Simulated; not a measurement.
# GaCa3F, PBE: a self-consistent calculation at fixed positions

Program: an electronic-structure code (development build), plane waves with its own PAW datasets. The cell is a known structure type with other elements put in, then strained and with its atoms displaced. It was generated, and needn't be a real material.

## Input

Lengths are in Å, energies in eV and positions fractional. Keys for the starting density, mixing and convergence are left out.

```yaml
crystal:
  lattice:
    - [4.709854, -0.00415, 0.002475]
    - [-0.00415, 4.700659, -0.001786]
    - [0.002475, -0.001786, 4.694997]
  atoms:
    - { symbol: Ga, position: [0.436551, 0.498061, 0.556677] }
    - { symbol: Ca, position: [0.500261, 0.979584, 0.99339] }
    - { symbol: Ca, position: [0.003991, 0.50068, 0.942193] }
    - { symbol: Ca, position: [0.028854, 0.992576, 0.501364] }
    - { symbol: F, position: [0.008595, 0.009576, 0.981796] }
kpoints:
  mp_grid: { grid: [4, 4, 4], shift: [0.5, 0.0, 0.5] }
magnetization:
  spin_polarized: false
scf:
  occupations: { method: fermi_dirac }
  lower_state_search: "off"
hamiltonian:
  pseudopotentials: { kind: paw }
  xc: pbe
basis:
  ecutwfc: 420
```

## Result

- Free energy: -10044.5824 eV per cell, -2008.9165 eV per atom (its zero depends on the PAW datasets)
- Energy extrapolated to zero smearing: -10044.5716 eV per cell
- Valence electrons: 50
- k-points at the start of the run: 32
- Spin: not polarised

Electrons near each atom are the smooth valence density's integral over a sphere (radii in Å: Ga 1.40, Ca 1.40, F 0.96). The spheres may overlap, only waves up to 11 Å⁻¹ are summed, and the values aren't ionic charges.

| Atom | Electrons |
|---|---|
| Ga 1 | 12.03 |
| Ca 2 | 8.58 |
| Ca 3 | 8.64 |
| Ca 4 | 8.61 |
| F 5 | 6.76 |

Long-wave Fourier components of the smooth valence density, as its integral over the cell times exp(-iG·r), in electrons:

| h k l | d, Å | Re | Im |
|---|---|---|---|
| 1 0 0 | 4.710 | 3.22 | -6.25 |
| 0 1 0 | 4.701 | 2.36 | 0.83 |
| 0 0 1 | 4.695 | 2.63 | 7.70 |
| 1 -1 0 | 3.330 | 8.30 | 3.23 |
| 1 0 1 | 3.327 | 8.92 | 3.64 |
| 1 1 0 | 3.324 | 8.28 | 1.80 |
| 1 0 -1 | 3.323 | 6.01 | 4.67 |
| 0 1 -1 | 3.323 | 8.79 | 4.81 |
| 0 1 1 | 3.321 | 8.84 | -4.28 |
| 1 -1 1 | 2.718 | -18.3 | 0.29 |
| 1 -1 -1 | 2.715 | -15.9 | -2.44 |
| 1 1 1 | 2.713 | -18.3 | -2.26 |
| 1 1 -1 | 2.713 | -16.0 | -4.95 |
| 2 0 0 | 2.355 | 23.1 | 3.23 |

This state isn't known to be the ground state.
